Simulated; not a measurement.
# F2O2Cl2Pb4, r2SCAN: a self-consistent calculation at fixed positions

Program: an electronic-structure code (development build), plane waves with its own PAW datasets. The cell is disordered. It was generated, and needn't be a real material.

## Input

Lengths are in Å, energies in eV and positions fractional. Keys for the starting density, mixing and convergence are left out.

```yaml
crystal:
  lattice:
    - [6.746655, -0.431598, -1.667097]
    - [0.62803, 6.134627, 1.612283]
    - [-0.07346, 0.424735, 5.654446]
  atoms:
    - { symbol: F, position: [0.484234, 0.602581, 0.771568] }
    - { symbol: F, position: [0.435528, 0.044945, 0.607502] }
    - { symbol: O, position: [0.787865, 0.576614, 0.005252] }
    - { symbol: O, position: [0.881735, 0.781228, 0.286788] }
    - { symbol: Cl, position: [0.151185, 0.600567, 0.200016] }
    - { symbol: Cl, position: [0.246167, 0.02011, 0.198356] }
    - { symbol: Pb, position: [0.083595, 0.442395, 0.737786] }
    - { symbol: Pb, position: [0.597361, 0.474228, 0.405735] }
    - { symbol: Pb, position: [0.876388, 0.972489, 0.66592] }
    - { symbol: Pb, position: [0.62771, 0.163831, 0.02721] }
kpoints:
  mp_grid: { grid: [3, 3, 4], shift: [0.0, 0.5, 0.5] }
magnetization:
  spin_polarized: false
scf:
  occupations: { method: fermi_dirac, width: 0.1439 }
  lower_state_search: "off"
hamiltonian:
  pseudopotentials: { kind: paw }
  xc: r2scan
basis:
  ecutwfc: 500
```

## Result

- Free energy: -52600.9285 eV per cell, -5260.0929 eV per atom (its zero depends on the PAW datasets)
- Energy extrapolated to zero smearing: -52600.7787 eV per cell
- Valence electrons: 96
- k-points at the start of the run: 18
- Spin: not polarised

Electrons near each atom are the smooth valence density's integral over a sphere (radii in Å: F 0.96, O 0.95, Cl 1.28, Pb 1.40). The spheres may overlap, only waves up to 11 Å⁻¹ are summed, and the values aren't ionic charges.

| Atom | Electrons |
|---|---|
| F 1 | 6.60 |
| F 2 | 6.61 |
| O 3 | 5.32 |
| O 4 | 5.37 |
| Cl 5 | 6.12 |
| Cl 6 | 6.12 |
| Pb 7 | 11.73 |
| Pb 8 | 11.74 |
| Pb 9 | 11.75 |
| Pb 10 | 11.75 |

Long-wave Fourier components of the smooth valence density, as its integral over the cell times exp(-iG·r), in electrons:

| h k l | d, Å | Re | Im |
|---|---|---|---|
| 1 0 0 | 6.718 | -2.93 | 12.7 |
| 0 1 0 | 6.020 | -6.49 | -0.67 |
| 0 0 1 | 5.179 | -1.05 | 6.61 |
| 0 1 1 | 4.775 | 3.72 | -3.12 |
| 1 0 -1 | 4.747 | 0.47 | -1.75 |
| 1 1 0 | 4.631 | -0.01 | 11.8 |
| 1 -1 0 | 4.348 | 0.55 | -7.30 |
| 1 -1 -1 | 4.300 | 9.44 | -1.15 |
| 1 0 1 | 3.664 | 1.68 | 4.97 |
| 1 1 1 | 3.582 | -4.15 | -1.45 |
| 0 1 -1 | 3.412 | -5.31 | -3.56 |
| 2 0 0 | 3.359 | 7.13 | -6.45 |
| 1 1 -1 | 3.336 | -3.00 | 6.94 |
| 2 0 -1 | 3.231 | -2.72 | -23.8 |

This state isn't known to be the ground state.
